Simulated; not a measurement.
# Mg2In2, r2SCAN: a self-consistent calculation at fixed positions

Program: an electronic-structure code (development build), plane waves with its own PAW datasets. The cell is a known structure type with other elements put in, at an estimated volume, with no exact symmetry. It was generated, and needn't be a real material.

## Input

Lengths are in Å, energies in eV and positions fractional. Keys for the starting density, mixing and convergence are left out.

```yaml
crystal:
  lattice:
    - [4.49997129, -0.00921059, 0.13292678]
    - [-0.00921059, 4.72222438, 0.07256572]
    - [0.12747024, 0.06958661, 4.36136855]
  atoms:
    - { symbol: Mg, position: [0.894194, 0.500677, 0.467051] }
    - { symbol: Mg, position: [0.585585, 0.992962, 0.523078] }
    - { symbol: In, position: [0.015109, 0.994082, 0.075045] }
    - { symbol: In, position: [0.602285, 0.423294, 0.014096] }
kpoints:
  mp_grid: { grid: [4, 4, 4], shift: [0.5, 0.5, 0.5] }
magnetization:
  spin_polarized: false
scf:
  occupations: { method: fermi_dirac }
  lower_state_search: "off"
hamiltonian:
  pseudopotentials: { kind: paw }
  xc: r2scan
basis:
  ecutwfc: 500
```

## Result

- Free energy: -15075.2550 eV per cell, -3768.8138 eV per atom (its zero depends on the PAW datasets)
- Energy extrapolated to zero smearing: -15075.2231 eV per cell
- Valence electrons: 46
- k-points at the start of the run: 32
- Spin: not polarised

Electrons near each atom are the smooth valence density's integral over a sphere (radii in Å: Mg 1.40, In 1.40). The spheres may overlap, only waves up to 11 Å⁻¹ are summed, and the values aren't ionic charges.

| Atom | Electrons |
|---|---|
| Mg 1 | 9.13 |
| Mg 2 | 8.96 |
| In 3 | 11.54 |
| In 4 | 11.64 |

Long-wave Fourier components of the smooth valence density, as the integral over the cell of the density times exp(-iG·r), in electrons:

| h k l | d, Å | Re | Im |
|---|---|---|---|
| 0 1 0 | 4.720 | 1.13 | -3.95 |
| 1 0 0 | 4.494 | 1.32 | 14.4 |
| 0 0 1 | 4.354 | 2.39 | -5.83 |
| 1 -1 0 | 3.264 | -0.23 | -8.99 |
| 0 1 1 | 3.252 | -0.24 | -4.29 |
| 1 1 0 | 3.246 | 3.97 | -2.80 |
| 1 0 1 | 3.223 | 1.80 | -9.22 |
| 0 1 -1 | 3.151 | 0.19 | -3.26 |
| 1 0 -1 | 3.039 | 0.78 | 0.90 |
| 1 1 1 | 2.686 | 22.1 | -3.99 |
| 1 -1 1 | 2.638 | 16.9 | -9.26 |
| 1 -1 -1 | 2.586 | 21.2 | -3.26 |
| 1 1 -1 | 2.526 | 24.0 | 2.68 |
| 0 2 0 | 2.360 | 21.7 | 5.75 |

This state isn't known to be the ground state.
